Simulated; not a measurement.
# La3Mg3Au3, r2SCAN: a self-consistent calculation at fixed positions

Program: an electronic-structure code (development build), plane waves with its own PAW datasets. The cell is a slab in vacuum. It was generated, and needn't be a real material.

## Input

Lengths are in Å, energies in eV and positions fractional. Keys for the starting density, mixing and convergence are left out.

```yaml
crystal:
  lattice:
    - [8.886713, 0.0, 0.0]
    - [3.353232, -7.045728, 0.0]
    - [0.0, 0.0, 11.077149]
  atoms:
    - { symbol: La, position: [0.887739, 0.64313, 0.177359] }
    - { symbol: La, position: [0.164433, 0.087657, 0.291439] }
    - { symbol: La, position: [0.26793, 0.561474, 0.301662] }
    - { symbol: Mg, position: [0.720171, 0.368072, 0.29262] }
    - { symbol: Mg, position: [0.557628, 0.122978, 0.225216] }
    - { symbol: Mg, position: [0.172068, 0.752459, 0.093765] }
    - { symbol: Au, position: [0.460057, 0.744761, 0.20728] }
    - { symbol: Au, position: [0.258035, 0.381337, 0.100634] }
    - { symbol: Au, position: [0.820895, 0.119223, 0.135399] }
kpoints:
  mp_grid: { grid: [3, 3, 1], shift: [0.5, 0.5, 0.0] }
magnetization:
  spin_polarized: false
scf:
  occupations: { method: methfessel_paxton, width: 0.0294 }
  lower_state_search: "off"
hamiltonian:
  pseudopotentials: { kind: paw }
  xc: r2scan
basis:
  ecutwfc: 500
```

## Result

- Free energy: -64059.6610 eV per cell, -7117.7401 eV per atom (its zero depends on the PAW datasets)
- Energy extrapolated to zero smearing: -64059.6606 eV per cell
- Valence electrons: 120
- k-points at the start of the run: 5
- Spin: not polarised

Electrons near each atom are the smooth valence density's integral over a sphere (radii in Å: La 1.40, Mg 1.40, Au 1.40). The spheres may overlap, only waves up to 11 Å⁻¹ are summed, and the values aren't ionic charges.

| Atom | Electrons |
|---|---|
| La 1 | 8.13 |
| La 2 | 8.11 |
| La 3 | 8.40 |
| Mg 4 | 8.95 |
| Mg 5 | 8.91 |
| Mg 6 | 9.06 |
| Au 7 | 17.85 |
| Au 8 | 17.92 |
| Au 9 | 17.85 |

Long-wave Fourier components of the smooth valence density, as its integral over the cell times exp(-iG·r), in electrons:

| h k l | d, Å | Re | Im |
|---|---|---|---|
| 0 0 1 | 11.077 | 37.5 | -94.7 |
| 1 0 0 | 8.024 | -5.94 | -12.8 |
| 0 1 0 | 7.046 | -6.33 | -4.74 |
| 1 1 0 | 6.989 | 17.5 | 11.4 |
| 1 0 1 | 6.498 | -1.06 | 2.87 |
| 1 0 -1 | 6.498 | 9.96 | -16.0 |
| 0 1 1 | 5.945 | -2.89 | 1.75 |
| 0 1 -1 | 5.945 | 1.27 | -4.42 |
| 1 1 1 | 5.911 | 5.22 | 2.10 |
| 1 1 -1 | 5.911 | -0.41 | 30.9 |
| 0 0 2 | 5.539 | -42.1 | -44.3 |
| 1 0 2 | 4.558 | 13.3 | -10.8 |
| 1 0 -2 | 4.558 | 18.8 | -4.49 |
| 1 -1 0 | 4.433 | -12.8 | 23.1 |

This state isn't known to be the ground state.
